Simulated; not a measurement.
# Ca2H2I2, r2SCAN50: a self-consistent calculation at fixed positions

Program: an electronic-structure code (development build), plane waves with its own PAW datasets. The cell is strained, with displaced atoms. It was generated, and needn't be a real material.

## Input

Lengths are in Å, energies in eV and positions fractional. Keys for the starting density, mixing and convergence are left out.

```yaml
crystal:
  lattice:
    - [3.928999, -0.033861, -0.141829]
    - [-0.033861, 3.891338, -0.037408]
    - [-0.311495, -0.082158, 8.728065]
  atoms:
    - { symbol: Ca, position: [0.932408, 0.531455, 0.180371] }
    - { symbol: Ca, position: [0.504008, 0.039888, 0.863072] }
    - { symbol: H, position: [0.972679, 0.012738, 0.031698] }
    - { symbol: H, position: [0.573667, 0.496995, 0.003255] }
    - { symbol: I, position: [0.012266, 0.506796, 0.685849] }
    - { symbol: I, position: [0.475778, 0.012209, 0.313084] }
kpoints:
  mp_grid: { grid: [3, 3, 1], shift: [0, 0, 0] }
magnetization:
  spin_polarized: false
scf:
  occupations: { method: gaussian, width: 0.0452 }
hamiltonian:
  pseudopotentials: { kind: paw }
  xc: r2scan50
basis:
  ecutwfc: 500
```

## Result

The hybrid ran on the mesh above. Its free energy and density were then corrected to a 5×5×2 mesh, by adding the change that an r2SCAN run showed between the two meshes.

- Free energy: -18738.5322 eV per cell, -3123.0887 eV per atom (its zero depends on the PAW datasets)
- Valence electrons: 56
- k-points at the start of the run: 5
- Spin: not polarised

Electrons near each atom are the smooth valence density's integral over a sphere (radii in Å: Ca 1.40, H 0.66, I 1.40). The spheres may overlap, only waves up to 11 Å⁻¹ are summed, and the values aren't ionic charges.

| Atom | Electrons |
|---|---|
| Ca 1 | 8.50 |
| Ca 2 | 8.38 |
| H 3 | 0.67 |
| H 4 | 0.70 |
| I 5 | 15.22 |
| I 6 | 15.28 |

Long-wave Fourier components of the smooth valence density, as its integral over the cell times exp(-iG·r), in electrons:

| h k l | d, Å | Re | Im |
|---|---|---|---|
| 0 0 1 | 8.710 | -0.58 | -1.58 |
| 0 0 2 | 4.355 | -21.9 | 0.99 |
| 1 0 0 | 3.921 | -0.40 | 0.74 |
| 0 1 0 | 3.890 | -0.14 | -0.85 |
| 1 0 -1 | 3.676 | -3.31 | -8.44 |
| 0 1 -1 | 3.579 | 0.36 | 10.9 |
| 0 1 1 | 3.526 | 2.41 | -11.7 |
| 1 0 1 | 3.483 | -0.20 | 13.7 |
| 1 0 -2 | 3.024 | -4.68 | 25.0 |
| 0 1 -2 | 2.930 | -0.48 | -23.6 |
| 0 0 3 | 2.903 | 9.83 | 4.02 |
| 0 1 2 | 2.873 | 5.39 | 22.5 |
| 1 0 2 | 2.815 | -0.16 | -22.2 |
| 1 -1 0 | 2.787 | -26.5 | -6.21 |

This state isn't known to be the ground state.
